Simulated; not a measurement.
# Te4Se2La2, r2SCAN: a self-consistent calculation at fixed positions

Program: an electronic-structure code (development build), plane waves with its own PAW datasets. The cell matches entry 1536486 of the Crystallography Open Database, at 0.985 times its volume per atom.

## Input

Lengths are in Å, energies in eV and positions fractional. Keys for the starting density, mixing and convergence are left out.

```yaml
crystal:
  lattice:
    - [4.286905, 0.0, 0.0]
    - [2.143452, -12.67517, 0.0]
    - [0.0, 0.0, -4.298843]
  atoms:
    - { symbol: Te, position: [0.92836, 0.14328, 0.75] }
    - { symbol: Te, position: [0.07164, 0.85672, 0.25] }
    - { symbol: Te, position: [0.57182, 0.85636, 0.75] }
    - { symbol: Te, position: [0.42818, 0.14364, 0.25] }
    - { symbol: Se, position: [0.29663, 0.40674, 0.75] }
    - { symbol: Se, position: [0.70337, 0.59326, 0.25] }
    - { symbol: La, position: [0.17668, 0.64664, 0.75] }
    - { symbol: La, position: [0.82332, 0.35336, 0.25] }
kpoints:
  mp_grid: { grid: [4, 2, 4], shift: [0.5, 0.0, 0.5] }
magnetization:
  spin_polarized: false
scf:
  occupations: { method: fermi_dirac }
  lower_state_search: "off"
hamiltonian:
  pseudopotentials: { kind: paw }
  xc: r2scan
basis:
  ecutwfc: 500
```

## Result

- Free energy: -51476.4469 eV per cell, -6434.5559 eV per atom (its zero depends on the PAW datasets)
- Energy extrapolated to zero smearing: -51476.4451 eV per cell
- Valence electrons: 118
- k-points at the start of the run: 8
- Spin: not polarised

Electrons near each atom are the smooth valence density's integral over a sphere (radii in Å: Te 1.40, Se 1.40, La 1.40). The spheres may overlap, only waves up to 11 Å⁻¹ are summed, and the values aren't ionic charges.

| Atom | Electrons |
|---|---|
| Te 1 | 14.07 |
| Te 2 | 14.07 |
| Te 3 | 14.08 |
| Te 4 | 14.08 |
| Se 5 | 15.17 |
| Se 6 | 15.17 |
| La 7 | 8.13 |
| La 8 | 8.13 |

Long-wave Fourier components of the smooth valence density, as the integral over the cell of the density times exp(-iG·r), in electrons:

| h k l | d, Å | Re | Im |
|---|---|---|---|
| 0 1 0 | 12.675 | -0.12 | 0.00 |
| 0 2 0 | 6.338 | -5.93 | 0.00 |
| 1 0 0 | 4.227 | -2.03 | 0.00 |
| 1 1 0 | 4.227 | -2.03 | 0.00 |
| 0 3 0 | 4.225 | -26.4 | 0.00 |
| 0 1 1 | 4.071 | 4.71 | 0.00 |
| 0 1 -1 | 4.071 | -4.71 | 0.00 |
| 1 2 0 | 3.823 | 8.47 | 0.00 |
| 1 -1 0 | 3.823 | 8.47 | 0.00 |
| 0 2 1 | 3.558 | -12.5 | 0.00 |
| 0 2 -1 | 3.558 | 12.5 | 0.00 |
| 1 3 0 | 3.274 | -16.2 | 0.00 |
| 1 -2 0 | 3.274 | -16.2 | 0.00 |
| 0 4 0 | 3.169 | -57.7 | 0.00 |

This state isn't known to be the ground state.
